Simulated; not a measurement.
# Fe2O4Co2, a composed functional: a self-consistent calculation at fixed positions

Program: an electronic-structure code (development build), plane waves with its own PAW datasets. The cell is a known structure type with other elements put in, at an estimated volume. It was generated, and needn't be a real material.

## Input

Lengths are in Å, energies in eV and positions fractional. Keys for the starting density, mixing and convergence are left out.

```yaml
crystal:
  lattice:
    - [1.421723, 2.462496, 0.0]
    - [-1.421723, 2.462496, 0.0]
    - [0.0, 0.0, 11.597406]
  atoms:
    - { symbol: Fe, position: [0.0, 0.0, 0.0] }
    - { symbol: Fe, position: [0.0, 0.0, 0.5] }
    - { symbol: O, position: [0.3333, 0.3334, 0.0833] }
    - { symbol: O, position: [0.6666, 0.6667, 0.5833] }
    - { symbol: O, position: [0.3333, 0.3334, 0.4167] }
    - { symbol: O, position: [0.6667, 0.6667, 0.9167] }
    - { symbol: Co, position: [0.3333, 0.3334, 0.25] }
    - { symbol: Co, position: [0.6666, 0.6667, 0.75] }
kpoints:
  mp_grid: { grid: [5, 5, 1], shift: [0, 0, 0] }
magnetization:
  spin_polarized: false
scf:
  occupations: { method: fermi_dirac, width: 0.0154 }
hamiltonian:
  pseudopotentials: { kind: paw }
  xc:
    exchange: pbe
    correlation: pbe
    exx: { coeff: 0.21, omega: 0.326 }
basis:
  ecutwfc: 420
```

## Result

The hybrid ran on the mesh above. Its free energy and density were then corrected to a 7×7×2 mesh, by adding the change that a PBE run showed between the two meshes.

- Free energy: -21469.7717 eV per cell, -2683.7215 eV per atom (its zero depends on the PAW datasets)
- Valence electrons: 90
- k-points at the start of the run: 13
- Spin: not polarised

Electrons near each atom are the smooth valence density's integral over a sphere (radii in Å: Fe 1.40, O 0.95, Co 1.39). The spheres may overlap, only waves up to 11 Å⁻¹ are summed, and the values aren't ionic charges.

| Atom | Electrons |
|---|---|
| Fe 1 | 17.08 |
| Fe 2 | 17.09 |
| O 3 | 5.79 |
| O 4 | 5.79 |
| O 5 | 5.79 |
| O 6 | 5.79 |
| Co 7 | 16.59 |
| Co 8 | 16.59 |

Long-wave Fourier components of the smooth valence density, as its integral over the cell times exp(-iG·r), in electrons:

| h k l | d, Å | Re | Im |
|---|---|---|---|
| 0 0 2 | 5.799 | 8.82 | 0.00 |
| 0 0 4 | 2.899 | 38.2 | 0.00 |
| 0 1 0 | 2.462 | 1.15 | 0.01 |
| 1 0 0 | 2.462 | 1.21 | 0.00 |
| 1 1 0 | 2.462 | 1.22 | 0.00 |
| 0 1 1 | 2.409 | -25.5 | 0.01 |
| 0 1 -1 | 2.409 | 25.5 | -0.01 |
| 1 0 1 | 2.409 | -25.5 | -0.01 |
| 1 0 -1 | 2.409 | 25.6 | 0.01 |
| 1 1 1 | 2.409 | 25.5 | 0.00 |
| 1 1 -1 | 2.409 | -25.6 | 0.00 |
| 0 1 2 | 2.267 | 25.8 | 0.00 |
| 0 1 -2 | 2.267 | 25.8 | 0.00 |
| 1 0 2 | 2.267 | 25.8 | 0.00 |

This state isn't known to be the ground state.
